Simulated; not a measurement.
# NdB2In, PBE: a self-consistent calculation at fixed positions

Program: an electronic-structure code (development build), plane waves with its own PAW datasets. The cell is a known structure type with other elements put in, then strained and with its atoms displaced. It was generated, and needn't be a real material.

## Input

Lengths are in Å, energies in eV and positions fractional. Keys for the starting density, mixing and convergence are left out.

```yaml
crystal:
  lattice:
    - [0.020008, 3.119142, 3.1411]
    - [3.202813, -0.011561, 3.172669]
    - [3.173544, 3.121442, 0.017708]
  atoms:
    - { symbol: Nd, position: [0.50908, 0.501059, 0.487374] }
    - { symbol: B, position: [0.250912, 0.272233, 0.250064] }
    - { symbol: B, position: [0.755433, 0.74454, 0.750997] }
    - { symbol: In, position: [0.971709, 0.017271, 0.012122] }
kpoints:
  mp_grid: { grid: [5, 5, 5], shift: [0.5, 0.5, 0.5] }
magnetization:
  spin_polarized: false
scf:
  occupations: { method: fermi_dirac }
  lower_state_search: "off"
hamiltonian:
  pseudopotentials: { kind: paw }
  xc: pbe
basis:
  ecutwfc: 420
```

## Result

- Free energy: -13237.4968 eV per cell, -3309.3742 eV per atom (its zero depends on the PAW datasets)
- Energy extrapolated to zero smearing: -13237.3230 eV per cell
- Valence electrons: 33
- k-points at the start of the run: 63
- Spin: not polarised

Electrons near each atom are the smooth valence density's integral over a sphere (radii in Å: Nd 1.40, B 1.15, In 1.40). The spheres may overlap, only waves up to 11 Å⁻¹ are summed, and the values aren't ionic charges.

| Atom | Electrons |
|---|---|
| Nd 1 | 11.74 |
| B 2 | 2.45 |
| B 3 | 2.44 |
| In 4 | 11.57 |

Long-wave Fourier components of the smooth valence density, as its integral over the cell times exp(-iG·r), in electrons:

| h k l | d, Å | Re | Im |
|---|---|---|---|
| 0 1 0 | 3.666 | 0.26 | -0.89 |
| 1 1 1 | 3.648 | 0.87 | -0.22 |
| 0 0 1 | 3.621 | 0.66 | -1.32 |
| 1 0 0 | 3.617 | 0.58 | 2.01 |
| 0 1 1 | 3.178 | 11.8 | -0.75 |
| 1 1 0 | 3.148 | 11.8 | 0.31 |
| 1 0 1 | 3.126 | 11.7 | 1.02 |
| 1 2 1 | 2.254 | 10.9 | -0.78 |
| 1 -1 0 | 2.232 | 10.5 | 1.40 |
| 1 1 2 | 2.225 | 10.7 | -0.19 |
| 0 1 -1 | 2.223 | 10.7 | -0.58 |
| 1 0 -1 | 2.219 | 10.4 | 0.83 |
| 2 1 1 | 2.213 | 10.5 | 0.65 |
| 0 2 1 | 1.922 | 1.58 | -1.50 |

This state isn't known to be the ground state.
